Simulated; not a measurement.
# Ir2Ga2, a composed functional: a self-consistent calculation at fixed positions

Program: an electronic-structure code (development build), plane waves with its own PAW datasets. The cell is strained, with displaced atoms. It was generated, and needn't be a real material.

## Input

Lengths are in Å, energies in eV and positions fractional. Keys for the starting density, mixing and convergence are left out.

```yaml
crystal:
  lattice:
    - [6.125897, 0.235572, 0.025733]
    - [0.117786, 3.08721, 0.031556]
    - [0.012867, 0.031556, 3.045778]
  atoms:
    - { symbol: Ir, position: [0.257159, 0.500318, 0.470404] }
    - { symbol: Ir, position: [0.734957, 0.485934, 0.514033] }
    - { symbol: Ga, position: [0.003867, 0.026349, 0.965915] }
    - { symbol: Ga, position: [0.501317, 0.990371, 0.010676] }
kpoints:
  mp_grid: { grid: [3, 6, 6], shift: [0.5, 0.5, 0.5] }
magnetization:
  spin_polarized: false
scf:
  occupations: { method: fermi_dirac, width: 0.0307 }
  lower_state_search: "off"
hamiltonian:
  pseudopotentials: { kind: paw }
  xc:
    exchange: { pbe: { weight: 1.0, kappa: 0.451, mu: 0.1307 } }
    correlation: { pbe: { weight: 1.0, beta: 0.0843 } }
basis:
  ecutwfc: 420
```

## Result

- Free energy: -31025.7277 eV per cell, -7756.4319 eV per atom (its zero depends on the PAW datasets)
- Energy extrapolated to zero smearing: -31025.7277 eV per cell
- Valence electrons: 60
- k-points at the start of the run: 54
- Spin: not polarised

Electrons near each atom are the smooth valence density's integral over a sphere (radii in Å: Ir 1.40, Ga 1.40). The spheres may overlap, only waves up to 11 Å⁻¹ are summed, and the values aren't ionic charges.

| Atom | Electrons |
|---|---|
| Ir 1 | 16.05 |
| Ir 2 | 16.06 |
| Ga 3 | 12.36 |
| Ga 4 | 12.59 |

Long-wave Fourier components of the smooth valence density, as its integral over the cell times exp(-iG·r), in electrons:

| h k l | d, Å | Re | Im |
|---|---|---|---|
| 1 0 0 | 6.112 | -2.08 | -0.23 |
| 0 1 0 | 3.080 | -2.12 | -1.85 |
| 2 0 0 | 3.056 | -1.72 | -1.60 |
| 0 0 1 | 3.045 | -1.91 | 0.36 |
| 1 1 0 | 2.839 | 2.01 | -1.97 |
| 1 0 1 | 2.734 | -1.37 | 2.19 |
| 1 0 -1 | 2.718 | 3.46 | -2.62 |
| 1 -1 0 | 2.670 | 0.36 | 1.77 |
| 2 1 0 | 2.257 | 28.6 | -0.01 |
| 0 1 1 | 2.188 | 27.9 | 1.52 |
| 2 0 1 | 2.165 | 27.4 | 1.87 |
| 2 0 -1 | 2.149 | 26.6 | -1.52 |
| 0 1 -1 | 2.144 | 26.5 | -1.84 |
| 1 1 1 | 2.100 | 0.27 | 0.32 |

This state isn't known to be the ground state.
